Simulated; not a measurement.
# Zn2Te2N4H8, PBE: a self-consistent calculation at fixed positions

Program: an electronic-structure code (development build), plane waves with its own PAW datasets. The cell is a slab in vacuum. It was generated, and needn't be a real material.

## Input

Lengths are in Å, energies in eV and positions fractional. Keys for the starting density, mixing and convergence are left out.

```yaml
crystal:
  lattice:
    - [7.302611, 0.0, 0.0]
    - [0.661933, -4.248171, 0.0]
    - [0.0, 0.0, 23.03161613]
  atoms:
    - { symbol: Zn, position: [0.551923, 0.234642, 0.44998581] }
    - { symbol: Zn, position: [0.452937, 0.796119, 0.60459287] }
    - { symbol: Te, position: [0.630861, 0.2375, 0.56395098] }
    - { symbol: Te, position: [0.377114, 0.783394, 0.41089212] }
    - { symbol: "N", position: [0.815425, 0.174729, 0.41256871] }
    - { symbol: "N", position: [0.181842, 0.863945, 0.56806115] }
    - { symbol: H, position: [0.804107, 0.192628, 0.36905791] }
    - { symbol: H, position: [0.196572, 0.839662, 0.5229086] }
    - { symbol: H, position: [0.879739, 0.950681, 0.42128861] }
    - { symbol: H, position: [0.121693, 0.074579, 0.5767254] }
    - { symbol: "N", position: [0.935517, 0.407521, 0.43600194] }
    - { symbol: "N", position: [0.062515, 0.629297, 0.58602067] }
    - { symbol: H, position: [0.922072, 0.404267, 0.4779884] }
    - { symbol: H, position: [0.087231, 0.640025, 0.6309421] }
    - { symbol: H, position: [0.05758, 0.26454, 0.42638443] }
    - { symbol: H, position: [0.938445, 0.78085, 0.58220339] }
kpoints:
  mp_grid: { grid: [3, 4, 1], shift: [0.5, 0.5, 0.0] }
magnetization:
  spin_polarized: false
scf:
  occupations: { method: fermi_dirac }
  lower_state_search: "off"
hamiltonian:
  pseudopotentials: { kind: paw }
  xc: pbe
efield:
  axis: 3
  dipole_correction: true
basis:
  ecutwfc: 420
```

## Result

- Free energy: -22261.8001 eV per cell, -1391.3625 eV per atom (its zero depends on the PAW datasets)
- Energy extrapolated to zero smearing: -22261.7671 eV per cell
- Valence electrons: 84
- k-points at the start of the run: 6
- Spin: not polarised

Electrons near each atom are the smooth valence density's integral over a sphere (radii in Å: Zn 1.40, Te 1.40, N 1.02, H 0.66). The spheres may overlap, only waves up to 11 Å⁻¹ are summed, and the values aren't ionic charges.

| Atom | Electrons |
|---|---|
| Zn 1 | 11.31 |
| Zn 2 | 11.12 |
| Te 3 | 14.15 |
| Te 4 | 14.12 |
| N 5 | 5.40 |
| N 6 | 5.47 |
| H 7 | 0.97 |
| H 8 | 0.89 |
| H 9 | 0.95 |
| H 10 | 1.07 |
| N 11 | 5.38 |
| N 12 | 5.34 |
| H 13 | 1.06 |
| H 14 | 0.92 |
| H 15 | 0.95 |
| H 16 | 0.94 |

Long-wave Fourier components of the smooth valence density, as its integral over the cell times exp(-iG·r), in electrons:

| h k l | d, Å | Re | Im |
|---|---|---|---|
| 0 0 1 | 23.032 | -73.1 | 1.41 |
| 0 0 2 | 11.516 | 44.7 | -1.72 |
| 0 0 3 | 7.677 | -8.91 | 0.45 |
| 1 0 0 | 7.215 | -24.0 | 0.83 |
| 1 0 1 | 6.886 | 21.2 | -2.60 |
| 1 0 -1 | 6.886 | 20.3 | -0.88 |
| 1 0 2 | 6.114 | -12.9 | 4.84 |
| 1 0 -2 | 6.114 | -11.8 | 3.01 |
| 0 0 4 | 5.758 | -22.4 | 2.03 |
| 1 0 3 | 5.258 | 2.21 | -5.87 |
| 1 0 -3 | 5.258 | 1.90 | -6.30 |
| 0 0 5 | 4.606 | 41.1 | -4.70 |
| 1 0 4 | 4.501 | 7.04 | 4.57 |
| 1 0 -4 | 4.501 | 6.12 | 9.08 |

This state isn't known to be the ground state.
